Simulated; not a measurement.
# Sb2RhNb2, a composed functional +U: a self-consistent calculation at fixed positions

Program: an electronic-structure code (development build), plane waves with its own PAW datasets. The cell is a known structure type with other elements put in, then strained and with its atoms displaced. It was generated, and needn't be a real material.

## Input

Lengths are in Å, energies in eV and positions fractional. Keys for the starting density, mixing and convergence are left out.

```yaml
crystal:
  lattice:
    - [4.496071, -0.046282, 0.002894]
    - [-2.288117, 3.959316, -0.018377]
    - [0.004693, -0.0317, 7.424733]
  atoms:
    - { symbol: Sb, position: [0.679312, 0.365784, 0.223568] }
    - { symbol: Sb, position: [0.284791, 0.575904, 0.749423] }
    - { symbol: Rh, position: [0.022997, 0.031985, 0.004402] }
    - { symbol: Nb, position: [0.630145, 0.369768, 0.596826] }
    - { symbol: Nb, position: [0.282366, 0.670754, 0.32581] }
kpoints:
  mp_grid: { grid: [5, 5, 3], shift: [0.5, 0.0, 0.5] }
magnetization:
  spin_polarized: false
scf:
  occupations: { method: gaussian, width: 0.2662 }
  lower_state_search: "off"
hamiltonian:
  pseudopotentials: { kind: paw }
  xc:
    exchange: { pbe: { weight: 1.0, kappa: 0.97, mu: 0.1947 } }
    correlation: pbesol
  hubbard:
    projectors: all-electron-ortho-atomic
    sites: [{ species: Nb, l: d, u: 4.43, j: 0.56 }]
basis:
  ecutwfc: 420
```

## Result

- Free energy: -28423.4167 eV per cell, -5684.6833 eV per atom (its zero depends on the PAW datasets)
- Energy extrapolated to zero smearing: -28423.3482 eV per cell
- Valence electrons: 73
- k-points at the start of the run: 38
- Spin: not polarised

Electrons near each atom are the smooth valence density's integral over a sphere (radii in Å: Sb 1.40, Rh 1.40, Nb 1.40). The spheres may overlap, only waves up to 11 Å⁻¹ are summed, and the values aren't ionic charges.

| Atom | Electrons |
|---|---|
| Sb 1 | 13.39 |
| Sb 2 | 13.29 |
| Rh 3 | 15.84 |
| Nb 4 | 11.26 |
| Nb 5 | 11.24 |

Eigenvalues of the Hubbard occupation matrices (for one spin):

- Nb 4 4d: 0.19 0.29 0.39 0.62 0.66
- Nb 5 4d: 0.16 0.31 0.45 0.59 0.65

Long-wave Fourier components of the smooth valence density, as its integral over the cell times exp(-iG·r), in electrons:

| h k l | d, Å | Re | Im |
|---|---|---|---|
| 0 0 1 | 7.425 | 3.16 | -3.90 |
| 1 -1 0 | 3.938 | -1.21 | -1.83 |
| 0 1 0 | 3.935 | -14.2 | -4.40 |
| 1 0 0 | 3.870 | -1.76 | -4.75 |
| 0 0 2 | 3.712 | -9.53 | -5.08 |
| 0 1 -1 | 3.490 | 19.6 | 0.27 |
| 1 -1 1 | 3.487 | 4.72 | 9.23 |
| 1 -1 -1 | 3.472 | 24.2 | -2.80 |
| 0 1 1 | 3.465 | 14.2 | -4.54 |
| 1 0 -1 | 3.436 | 7.67 | -1.43 |
| 1 0 1 | 3.427 | 24.5 | -1.34 |
| 0 1 -2 | 2.712 | 32.5 | -7.38 |
| 1 -1 2 | 2.708 | 6.30 | -7.48 |
| 1 -1 -2 | 2.694 | 28.1 | -1.52 |

This state isn't known to be the ground state.
